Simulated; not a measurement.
# SbO6EuBa2, a composed functional: a self-consistent calculation at fixed positions

Program: an electronic-structure code (development build), plane waves with its own PAW datasets. The cell is strained, with displaced atoms. It was generated, and needn't be a real material.

## Input

Lengths are in Å, energies in eV and positions fractional. Keys for the starting density, mixing and convergence are left out.

```yaml
crystal:
  lattice:
    - [0.041558, 4.260891, 4.275674]
    - [4.242733, 0.039008, 4.278225]
    - [4.282406, 4.303115, -0.000666]
  atoms:
    - { symbol: Sb, position: [0.996474, 0.994959, 0.006732] }
    - { symbol: O, position: [0.768198, 0.23159, 0.24758] }
    - { symbol: O, position: [0.238137, 0.753308, 0.234404] }
    - { symbol: O, position: [0.235158, 0.769751, 0.76895] }
    - { symbol: O, position: [0.772203, 0.228858, 0.763557] }
    - { symbol: O, position: [0.238898, 0.225542, 0.764157] }
    - { symbol: O, position: [0.76998, 0.752511, 0.238148] }
    - { symbol: Eu, position: [0.505132, 0.498291, 0.496184] }
    - { symbol: Ba, position: [0.248032, 0.253963, 0.253516] }
    - { symbol: Ba, position: [0.7656, 0.753432, 0.738903] }
kpoints:
  mp_grid: { grid: [4, 4, 4], shift: [0.0, 0.5, 0.0] }
magnetization:
  spin_polarized: false
scf:
  occupations: { method: cold, width: 0.0531 }
  lower_state_search: "off"
hamiltonian:
  pseudopotentials: { kind: paw }
  xc:
    exchange: { pbe: { weight: 1.0, kappa: 0.713, mu: 0.1708 } }
    correlation: pbesol
basis:
  ecutwfc: 420
```

## Result

- Free energy: -30381.6004 eV per cell, -3038.1600 eV per atom (its zero depends on the PAW datasets)
- Energy extrapolated to zero smearing: -30381.6041 eV per cell
- Valence electrons: 88
- k-points at the start of the run: 32
- Spin: not polarised

Electrons near each atom are the smooth valence density's integral over a sphere (radii in Å: Sb 1.40, O 0.95, Eu 1.40, Ba 1.40). The spheres may overlap, only waves up to 11 Å⁻¹ are summed, and the values aren't ionic charges.

| Atom | Electrons |
|---|---|
| Sb 1 | 13.92 |
| O 2 | 5.69 |
| O 3 | 5.69 |
| O 4 | 5.70 |
| O 5 | 5.69 |
| O 6 | 5.67 |
| O 7 | 5.70 |
| Eu 8 | 15.02 |
| Ba 9 | 7.35 |
| Ba 10 | 7.35 |

Long-wave Fourier components of the smooth valence density, as its integral over the cell times exp(-iG·r), in electrons:

| h k l | d, Å | Re | Im |
|---|---|---|---|
| 0 0 1 | 4.951 | 0.51 | -0.82 |
| 1 1 1 | 4.950 | 1.73 | 0.12 |
| 0 1 0 | 4.890 | 1.53 | 0.33 |
| 1 0 0 | 4.886 | 2.56 | 0.53 |
| 1 1 0 | 4.277 | 22.9 | 0.73 |
| 1 0 1 | 4.262 | 22.9 | -0.88 |
| 0 1 1 | 4.241 | 22.9 | 2.22 |
| 1 1 2 | 3.035 | 16.7 | 0.85 |
| 0 1 -1 | 3.020 | 16.4 | -0.51 |
| 2 1 1 | 3.018 | 16.5 | -1.32 |
| 1 2 1 | 3.012 | 16.5 | 0.55 |
| 1 0 -1 | 3.011 | 16.3 | -0.98 |
| 1 -1 0 | 2.978 | 16.3 | -0.65 |
| 1 0 2 | 2.584 | -1.98 | -0.62 |

This state isn't known to be the ground state.
